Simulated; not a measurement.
# Sr2AlH6, PBE: a self-consistent calculation at fixed positions

Program: an electronic-structure code (development build), plane waves with its own PAW datasets. The cell is a known structure type with other elements put in, then strained and with its atoms displaced. It was generated, and needn't be a real material.

## Input

Lengths are in Å, energies in eV and positions fractional. Keys for the starting density, mixing and convergence are left out.

```yaml
crystal:
  lattice:
    - [5.353272, -0.149889, -0.22247]
    - [-2.806444, 4.763974, 0.148267]
    - [-0.165669, 0.031843, 4.013496]
  atoms:
    - { symbol: Sr, position: [0.318682, 0.625197, 0.300405] }
    - { symbol: Sr, position: [0.606815, 0.288804, 0.716924] }
    - { symbol: Al, position: [0.004534, 0.975523, 0.020048] }
    - { symbol: H, position: [0.803421, 0.175978, 0.270265] }
    - { symbol: H, position: [0.831467, 0.655013, 0.241124] }
    - { symbol: H, position: [0.394463, 0.227021, 0.232454] }
    - { symbol: H, position: [0.221164, 0.799661, 0.7348] }
    - { symbol: H, position: [0.668973, 0.851247, 0.72006] }
    - { symbol: H, position: [0.176708, 0.362532, 0.813471] }
kpoints:
  mp_grid: { grid: [4, 4, 5], shift: [0.5, 0.5, 0.0] }
magnetization:
  spin_polarized: false
scf:
  occupations: { method: gaussian, width: 0.0747 }
  lower_state_search: "off"
hamiltonian:
  pseudopotentials: { kind: paw }
  xc: pbe
basis:
  ecutwfc: 420
```

## Result

- Free energy: -7722.3281 eV per cell, -858.0365 eV per atom (its zero depends on the PAW datasets)
- Energy extrapolated to zero smearing: -7722.3235 eV per cell
- Valence electrons: 29
- k-points at the start of the run: 40
- Spin: not polarised

Electrons near each atom are the smooth valence density's integral over a sphere (radii in Å: Sr 1.40, Al 1.40, H 0.66). The spheres may overlap, only waves up to 11 Å⁻¹ are summed, and the values aren't ionic charges.

| Atom | Electrons |
|---|---|
| Sr 1 | 8.17 |
| Sr 2 | 8.17 |
| Al 3 | 2.09 |
| H 4 | 0.63 |
| H 5 | 0.67 |
| H 6 | 0.69 |
| H 7 | 0.64 |
| H 8 | 0.66 |
| H 9 | 0.66 |

Long-wave Fourier components of the smooth valence density, as its integral over the cell times exp(-iG·r), in electrons:

| h k l | d, Å | Re | Im |
|---|---|---|---|
| 1 -1 0 | 4.748 | -3.67 | 0.21 |
| 0 1 0 | 4.683 | -4.79 | -1.66 |
| 1 0 0 | 4.529 | -6.58 | -1.86 |
| 0 0 1 | 4.003 | -1.91 | -0.02 |
| 1 -1 -1 | 3.188 | -5.17 | 0.09 |
| 1 0 -1 | 3.099 | 7.43 | 2.06 |
| 0 1 1 | 3.062 | 7.45 | 1.84 |
| 0 1 -1 | 3.024 | -4.65 | -2.61 |
| 1 -1 1 | 2.947 | 7.89 | -1.23 |
| 1 0 1 | 2.909 | -3.21 | -1.38 |
| 1 -2 0 | 2.761 | 6.97 | -2.07 |
| 2 -1 0 | 2.667 | 6.74 | 1.92 |
| 1 1 0 | 2.632 | 5.88 | 4.44 |
| 2 -2 0 | 2.374 | -5.88 | 0.09 |

This state isn't known to be the ground state.
